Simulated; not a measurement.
# Cu2ZnSnS4, PBE: a self-consistent calculation at fixed positions

Program: an electronic-structure code (development build), plane waves with its own PAW datasets. The cell is strained, with displaced atoms. It was generated, and needn't be a real material.

## Input

Lengths are in Å, energies in eV and positions fractional. Keys for the starting density, mixing and convergence are left out.

```yaml
crystal:
  lattice:
    - [0.046385, 5.380522, 0.097933]
    - [5.613629, 0.046385, -0.064798]
    - [2.894693, 2.61569, -5.424992]
  atoms:
    - { symbol: Cu, position: [0.025174, 0.014222, 0.987061] }
    - { symbol: Cu, position: [0.731383, 0.263633, 0.494773] }
    - { symbol: Zn, position: [0.255344, 0.738322, 0.500938] }
    - { symbol: Sn, position: [0.523165, 0.531934, 0.007949] }
    - { symbol: S, position: [0.379464, 0.885154, 0.771393] }
    - { symbol: S, position: [0.098157, 0.105455, 0.266811] }
    - { symbol: S, position: [0.882213, 0.407634, 0.771091] }
    - { symbol: S, position: [0.614549, 0.641527, 0.253035] }
kpoints:
  mp_grid: { grid: [4, 4, 4], shift: [0.5, 0.0, 0.5] }
magnetization:
  spin_polarized: false
scf:
  occupations: { method: fermi_dirac }
  lower_state_search: "off"
hamiltonian:
  pseudopotentials: { kind: paw }
  xc: pbe
basis:
  ecutwfc: 420
```

## Result

- Free energy: -26204.1366 eV per cell, -3275.5171 eV per atom (its zero depends on the PAW datasets)
- Energy extrapolated to zero smearing: -26204.1356 eV per cell
- Valence electrons: 88
- k-points at the start of the run: 32
- Spin: not polarised

Electrons near each atom are the smooth valence density's integral over a sphere (radii in Å: Cu 1.40, Zn 1.40, Sn 1.40, S 1.32). The spheres may overlap, only waves up to 11 Å⁻¹ are summed, and the values aren't ionic charges.

| Atom | Electrons |
|---|---|
| Cu 1 | 18.65 |
| Cu 2 | 18.50 |
| Zn 3 | 11.45 |
| Sn 4 | 12.62 |
| S 5 | 5.53 |
| S 6 | 5.33 |
| S 7 | 5.48 |
| S 8 | 5.62 |

Long-wave Fourier components of the smooth valence density, as its integral over the cell times exp(-iG·r), in electrons:

| h k l | d, Å | Re | Im |
|---|---|---|---|
| 0 0 1 | 5.438 | 1.51 | 0.27 |
| 0 1 1 | 5.036 | 7.82 | 8.60 |
| 0 1 0 | 4.939 | 4.37 | -4.91 |
| 1 0 0 | 4.892 | 4.03 | 5.85 |
| 1 0 1 | 4.752 | 9.25 | -5.85 |
| 1 1 1 | 3.917 | -1.03 | -10.5 |
| 1 -1 0 | 3.849 | 0.49 | -2.74 |
| 1 -1 -1 | 3.207 | 44.4 | 11.8 |
| 1 1 0 | 3.193 | 45.9 | -17.2 |
| 1 1 2 | 3.163 | 48.3 | 7.73 |
| 1 -1 1 | 3.080 | 45.8 | -8.23 |
| 0 1 2 | 3.079 | 6.14 | -3.21 |
| 1 0 -1 | 3.058 | 7.15 | -8.68 |
| 0 1 -1 | 3.012 | 8.44 | 5.67 |

This state isn't known to be the ground state.
